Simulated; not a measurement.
# Ba3SnO, Hartree-Fock: a self-consistent calculation at fixed positions

Program: an electronic-structure code (development build), plane waves with its own PAW datasets. The cell is strained, with displaced atoms. It was generated, and needn't be a real material.

## Input

Lengths are in Å, energies in eV and positions fractional. Keys for the starting density, mixing and convergence are left out.

```yaml
crystal:
  lattice:
    - [5.296931, -0.032052, 0.025925]
    - [-0.032052, 5.332122, -0.052469]
    - [0.025925, -0.052469, 5.490154]
  atoms:
    - { symbol: Ba, position: [0.502934, 0.022866, 0.007089] }
    - { symbol: Ba, position: [0.026371, 0.52045, 0.005122] }
    - { symbol: Ba, position: [0.990362, 0.985509, 0.497717] }
    - { symbol: Sn, position: [0.493146, 0.518702, 0.498561] }
    - { symbol: O, position: [0.99598, 0.008121, 0.980297] }
kpoints:
  mp_grid: { grid: [2, 2, 2], shift: [0, 0, 0] }
magnetization:
  spin_polarized: false
scf:
  occupations: { method: fermi_dirac, width: 0.0197 }
hamiltonian:
  pseudopotentials: { kind: paw }
  xc: hf
basis:
  ecutwfc: 420
```

## Result

The hybrid ran on the mesh above. Its free energy and density were then corrected to a 4×4×4 mesh, by adding the change that a PBE run showed between the two meshes.

- Free energy: -24174.9841 eV per cell, -4834.9968 eV per atom (its zero depends on the PAW datasets)
- Valence electrons: 50
- k-points at the start of the run: 8
- Spin: not polarised

Electrons near each atom are the smooth valence density's integral over a sphere (radii in Å: Ba 1.40, Sn 1.40, O 0.95). The spheres may overlap, only waves up to 11 Å⁻¹ are summed, and the values aren't ionic charges.

| Atom | Electrons |
|---|---|
| Ba 1 | 7.34 |
| Ba 2 | 7.34 |
| Ba 3 | 7.33 |
| Sn 4 | 12.33 |
| O 5 | 5.79 |

Long-wave Fourier components of the smooth valence density, as the integral over the cell of the density times exp(-iG·r), in electrons:

| h k l | d, Å | Re | Im |
|---|---|---|---|
| 0 0 1 | 5.489 | 0.41 | -0.01 |
| 0 1 0 | 5.331 | 0.47 | 1.61 |
| 1 0 0 | 5.296 | 0.38 | -0.93 |
| 0 1 -1 | 3.862 | 10.4 | -2.59 |
| 1 0 1 | 3.830 | 10.3 | 0.33 |
| 1 0 -1 | 3.794 | 10.4 | -1.15 |
| 0 1 1 | 3.788 | 10.3 | -1.29 |
| 1 -1 0 | 3.780 | 10.3 | 1.43 |
| 1 1 0 | 3.735 | 10.5 | 1.92 |
| 1 -1 1 | 3.143 | -14.6 | -0.50 |
| 1 1 -1 | 3.098 | -14.1 | 0.83 |
| 1 -1 -1 | 3.084 | -14.0 | -1.92 |
| 1 1 1 | 3.078 | -13.8 | 2.30 |
| 0 0 2 | 2.745 | 20.2 | 0.88 |

This state isn't known to be the ground state.
